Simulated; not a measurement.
# Sr2Ag2As2, r2SCAN: a self-consistent calculation at fixed positions

Program: an electronic-structure code (development build), plane waves with its own PAW datasets. The cell is a slab in vacuum. It was generated, and needn't be a real material.

## Input

Lengths are in Å, energies in eV and positions fractional. Keys for the starting density, mixing and convergence are left out.

```yaml
crystal:
  lattice:
    - [4.576309, 0.0, 0.0]
    - [-2.317145, 3.918546, 0.0]
    - [0.0, 0.0, 23.04551377]
  atoms:
    - { symbol: Sr, position: [0.981299, 0.062625, 0.36883534] }
    - { symbol: Sr, position: [0.948751, 0.915348, 0.52511629] }
    - { symbol: Ag, position: [0.452555, 0.782517, 0.61401961] }
    - { symbol: Ag, position: [0.763856, 0.344432, 0.44817333] }
    - { symbol: As, position: [0.330155, 0.686556, 0.45592628] }
    - { symbol: As, position: [0.769356, 0.404853, 0.63116466] }
kpoints:
  mp_grid: { grid: [5, 5, 1], shift: [0.0, 0.5, 0.0] }
magnetization:
  spin_polarized: false
scf:
  occupations: { method: fermi_dirac }
  lower_state_search: "off"
hamiltonian:
  pseudopotentials: { kind: paw }
  xc: r2scan
efield:
  axis: 3
  dipole_correction: true
  amplitude: -0.07
basis:
  ecutwfc: 500
```

## Result

- Free energy: -32047.5992 eV per cell, -5341.2665 eV per atom (its zero depends on the PAW datasets)
- Energy extrapolated to zero smearing: -32047.5295 eV per cell
- Valence electrons: 88
- k-points at the start of the run: 13
- Spin: not polarised

Electrons near each atom are the smooth valence density's integral over a sphere (radii in Å: Sr 1.40, Ag 1.40, As 1.40). The spheres may overlap, only waves up to 11 Å⁻¹ are summed, and the values aren't ionic charges.

| Atom | Electrons |
|---|---|
| Sr 1 | 8.03 |
| Sr 2 | 8.14 |
| Ag 3 | 18.09 |
| Ag 4 | 18.40 |
| As 5 | 14.42 |
| As 6 | 13.90 |

Long-wave Fourier components of the smooth valence density, as its integral over the cell times exp(-iG·r), in electrons:

| h k l | d, Å | Re | Im |
|---|---|---|---|
| 0 0 1 | 23.046 | -72.8 | 7.62 |
| 0 0 2 | 11.523 | 36.5 | -7.61 |
| 0 0 3 | 7.682 | 0.29 | -2.95 |
| 0 0 4 | 5.761 | -20.2 | 20.0 |
| 0 0 5 | 4.609 | 19.0 | -34.6 |
| 1 -1 0 | 3.965 | -24.1 | 7.90 |
| 1 0 0 | 3.939 | -5.51 | 14.4 |
| 0 1 0 | 3.918 | -8.87 | 7.28 |
| 1 -1 1 | 3.907 | 21.1 | -13.6 |
| 1 -1 -1 | 3.907 | 20.0 | 0.34 |
| 1 0 1 | 3.883 | 0.74 | -21.4 |
| 1 0 -1 | 3.883 | 7.87 | -0.59 |
| 0 1 1 | 3.863 | 0.02 | -11.0 |
| 0 1 -1 | 3.863 | 15.4 | -2.40 |

This state isn't known to be the ground state.
